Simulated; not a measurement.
# Ag3S6PtTe2, r2SCAN: a self-consistent calculation at fixed positions

Program: an electronic-structure code (development build), plane waves with its own PAW datasets. The cell is a crystal's, with a point defect. It was generated, and needn't be a real material.

## Input

Lengths are in Å, energies in eV and positions fractional. Keys for the starting density, mixing and convergence are left out.

```yaml
crystal:
  lattice:
    - [3.473741, 5.747838, -0.078805]
    - [3.522243, -5.77628, 0.058661]
    - [3.303641, 0.069887, -7.068271]
  atoms:
    - { symbol: Ag, position: [0.474476, 0.960558, 0.884486] }
    - { symbol: Ag, position: [0.979681, 0.510317, 0.379342] }
    - { symbol: S, position: [0.816955, 0.009803, 0.572955] }
    - { symbol: S, position: [0.082506, 0.870038, 0.012533] }
    - { symbol: Pt, position: [0.109061, 0.244402, 0.923022] }
    - { symbol: Ag, position: [0.241836, 0.101098, 0.434966] }
    - { symbol: Te, position: [0.601853, 0.791107, 0.424842] }
    - { symbol: Te, position: [0.840803, 0.627139, 0.886987] }
    - { symbol: S, position: [0.719651, 0.188746, 0.026528] }
    - { symbol: S, position: [0.296976, 0.786659, 0.498575] }
    - { symbol: S, position: [0.490921, 0.410597, 0.614087] }
    - { symbol: S, position: [0.439462, 0.516847, 0.113094] }
kpoints:
  mp_grid: { grid: [3, 3, 3], shift: [0.0, 0.5, 0.5] }
magnetization:
  spin_polarized: false
scf:
  occupations: { method: methfessel_paxton, width: 0.2154 }
  lower_state_search: "off"
hamiltonian:
  pseudopotentials: { kind: paw }
  xc: r2scan
total_charge: -2
basis:
  ecutwfc: 500
```

## Result

- Free energy: -54751.1631 eV per cell, -4562.5969 eV per atom (its zero depends on the PAW datasets)
- Energy extrapolated to zero smearing: -54751.1615 eV per cell
- Valence electrons: 145
- k-points at the start of the run: 14
- Spin: not polarised

Electrons near each atom are the smooth valence density's integral over a sphere (radii in Å: Ag 1.40, S 1.32, Pt 1.40, Te 1.40). The spheres may overlap, only waves up to 11 Å⁻¹ are summed, and the values aren't ionic charges.

| Atom | Electrons |
|---|---|
| Ag 1 | 18.21 |
| Ag 2 | 17.90 |
| S 3 | 5.51 |
| S 4 | 5.62 |
| Pt 5 | 17.00 |
| Ag 6 | 18.11 |
| Te 7 | 14.76 |
| Te 8 | 14.19 |
| S 9 | 5.47 |
| S 10 | 6.01 |
| S 11 | 5.40 |
| S 12 | 5.26 |

Long-wave Fourier components of the smooth valence density, as its integral over the cell times exp(-iG·r), in electrons:

| h k l | d, Å | Re | Im |
|---|---|---|---|
| 0 0 1 | 7.057 | -2.37 | 4.03 |
| 1 -1 0 | 5.761 | -2.45 | -2.54 |
| 0 1 0 | 5.588 | 9.61 | 3.40 |
| 1 0 0 | 5.506 | 4.06 | -7.77 |
| 1 0 1 | 5.472 | -1.40 | -0.78 |
| 0 1 1 | 5.456 | 4.01 | 2.03 |
| 1 -1 1 | 4.516 | -2.59 | 2.54 |
| 1 -1 -1 | 4.412 | -4.08 | -0.68 |
| 0 1 -1 | 3.764 | -0.17 | -17.3 |
| 1 0 -1 | 3.708 | 5.51 | 11.9 |
| 1 0 2 | 3.677 | 7.45 | 3.33 |
| 0 1 2 | 3.643 | 8.76 | 2.97 |
| 0 0 2 | 3.529 | 39.3 | 56.5 |
| 1 1 1 | 3.497 | 2.32 | 1.04 |

This state isn't known to be the ground state.
